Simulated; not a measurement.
# Al2Os4, a composed functional: a self-consistent calculation at fixed positions

Program: an electronic-structure code (development build), plane waves with its own PAW datasets. The cell is a known structure type with other elements put in, at an estimated volume. It was generated, and needn't be a real material.

## Input

Lengths are in Å, energies in eV and positions fractional. Keys for the starting density, mixing and convergence are left out.

```yaml
crystal:
  lattice:
    - [0.0, 3.451893, 3.451893]
    - [3.451893, 0.0, 3.451893]
    - [3.451893, 3.451893, 0.0]
  atoms:
    - { symbol: Al, position: [0.0, 0.0, 0.0] }
    - { symbol: Al, position: [0.25, 0.25, 0.25] }
    - { symbol: Os, position: [0.625, 0.625, 0.625] }
    - { symbol: Os, position: [0.125, 0.625, 0.625] }
    - { symbol: Os, position: [0.625, 0.625, 0.125] }
    - { symbol: Os, position: [0.625, 0.125, 0.625] }
kpoints:
  mp_grid: { grid: [5, 5, 5], shift: [0.0, 0.0, 0.0] }
magnetization:
  spin_polarized: false
scf:
  occupations: { method: fermi_dirac }
  lower_state_search: "off"
hamiltonian:
  pseudopotentials: { kind: paw }
  xc: { exchange: r2scan, correlation: pbe }
basis:
  ecutwfc: 500
```

## Result

- Free energy: -46658.5368 eV per cell, -7776.4228 eV per atom (its zero depends on the PAW datasets)
- Energy extrapolated to zero smearing: -46658.4704 eV per cell
- Valence electrons: 70
- k-points at the start of the run: 10
- Spin: not polarised

Electrons near each atom are the smooth valence density's integral over a sphere (radii in Å: Al 1.40, Os 1.40). The spheres may overlap, only waves up to 11 Å⁻¹ are summed, and the values aren't ionic charges.

| Atom | Electrons |
|---|---|
| Al 1 | 2.23 |
| Al 2 | 2.23 |
| Os 3 | 15.77 |
| Os 4 | 15.77 |
| Os 5 | 15.77 |
| Os 6 | 15.77 |

Long-wave Fourier components of the smooth valence density, as its integral over the cell times exp(-iG·r), in electrons:

| h k l | d, Å | Re | Im |
|---|---|---|---|
| 0 0 1 | 3.986 | -15.1 | 15.1 |
| 0 1 0 | 3.986 | -15.1 | 15.1 |
| 1 0 0 | 3.986 | -15.1 | 15.1 |
| 1 1 1 | 3.986 | -15.1 | -15.1 |
| 0 1 2 | 2.082 | 7.62 | 7.62 |
| 0 2 1 | 2.082 | 7.62 | 7.62 |
| 1 0 2 | 2.082 | 7.62 | 7.62 |
| 1 1 -1 | 2.082 | 7.62 | -7.62 |
| 1 2 0 | 2.082 | 7.62 | 7.62 |
| 1 2 2 | 2.082 | 7.62 | -7.62 |
| 1 -1 1 | 2.082 | 7.62 | -7.62 |
| 1 -1 -1 | 2.082 | 7.62 | 7.62 |
| 2 0 1 | 2.082 | 7.62 | 7.62 |
| 2 1 0 | 2.082 | 7.62 | 7.62 |

This state isn't known to be the ground state.
